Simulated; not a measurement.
# Zn6, a composed functional: a self-consistent calculation at fixed positions

Program: an electronic-structure code (development build), plane waves with its own PAW datasets. The cell is a slab in vacuum. It was generated, and needn't be a real material.

## Input

Lengths are in Å, energies in eV and positions fractional. Keys for the starting density, mixing and convergence are left out.

```yaml
crystal:
  lattice:
    - [2.620678, 0.0, 0.0]
    - [0.021944, -4.971535, 0.0]
    - [0.0, 0.0, 22.7960706]
  atoms:
    - { symbol: Zn, position: [0.048618, 0.240863, 0.40607044] }
    - { symbol: Zn, position: [0.571712, 0.287237, 0.50645069] }
    - { symbol: Zn, position: [0.109553, 0.315179, 0.62712872] }
    - { symbol: Zn, position: [0.42617, 0.761421, 0.37287128] }
    - { symbol: Zn, position: [0.983306, 0.748995, 0.48987261] }
    - { symbol: Zn, position: [0.509426, 0.775587, 0.59139041] }
kpoints:
  mp_grid: { grid: [7, 4, 1], shift: [0.5, 0.5, 0.0] }
magnetization:
  spin_polarized: false
scf:
  occupations: { method: fermi_dirac }
  lower_state_search: "off"
hamiltonian:
  pseudopotentials: { kind: paw }
  xc: { exchange: { pbe: 0.69, slater: 0.31 }, correlation: pbe }
efield:
  axis: 3
  dipole_correction: true
basis:
  ecutwfc: 420
```

## Result

- Free energy: -19715.2322 eV per cell, -3285.8720 eV per atom (its zero depends on the PAW datasets)
- Energy extrapolated to zero smearing: -19715.1935 eV per cell
- Valence electrons: 72
- k-points at the start of the run: 14
- Spin: not polarised

Electrons near each atom are the smooth valence density's integral over a sphere (radii in Å: Zn 1.40). The spheres may overlap, only waves up to 11 Å⁻¹ are summed, and the values aren't ionic charges.

| Atom | Electrons |
|---|---|
| Zn 1 | 11.19 |
| Zn 2 | 11.27 |
| Zn 3 | 11.06 |
| Zn 4 | 11.05 |
| Zn 5 | 11.27 |
| Zn 6 | 11.18 |

Long-wave Fourier components of the smooth valence density, as its integral over the cell times exp(-iG·r), in electrons:

| h k l | d, Å | Re | Im |
|---|---|---|---|
| 0 0 1 | 22.796 | -60.3 | -0.43 |
| 0 0 2 | 11.398 | 31.7 | 0.68 |
| 0 0 3 | 7.599 | -1.75 | -0.67 |
| 0 0 4 | 5.699 | -15.1 | 0.50 |
| 0 1 0 | 4.971 | -3.58 | 0.99 |
| 0 1 1 | 4.857 | 6.78 | -3.80 |
| 0 1 -1 | 4.857 | -0.95 | 2.13 |
| 0 0 5 | 4.559 | 13.4 | -0.35 |
| 0 1 2 | 4.557 | -4.36 | 4.42 |
| 0 1 -2 | 4.557 | 1.50 | -3.52 |
| 0 1 3 | 4.160 | -3.05 | -2.45 |
| 0 1 -3 | 4.160 | 3.70 | 2.33 |
| 0 0 6 | 3.799 | 1.68 | 0.40 |
| 0 1 4 | 3.746 | 10.1 | -0.80 |

This state isn't known to be the ground state.
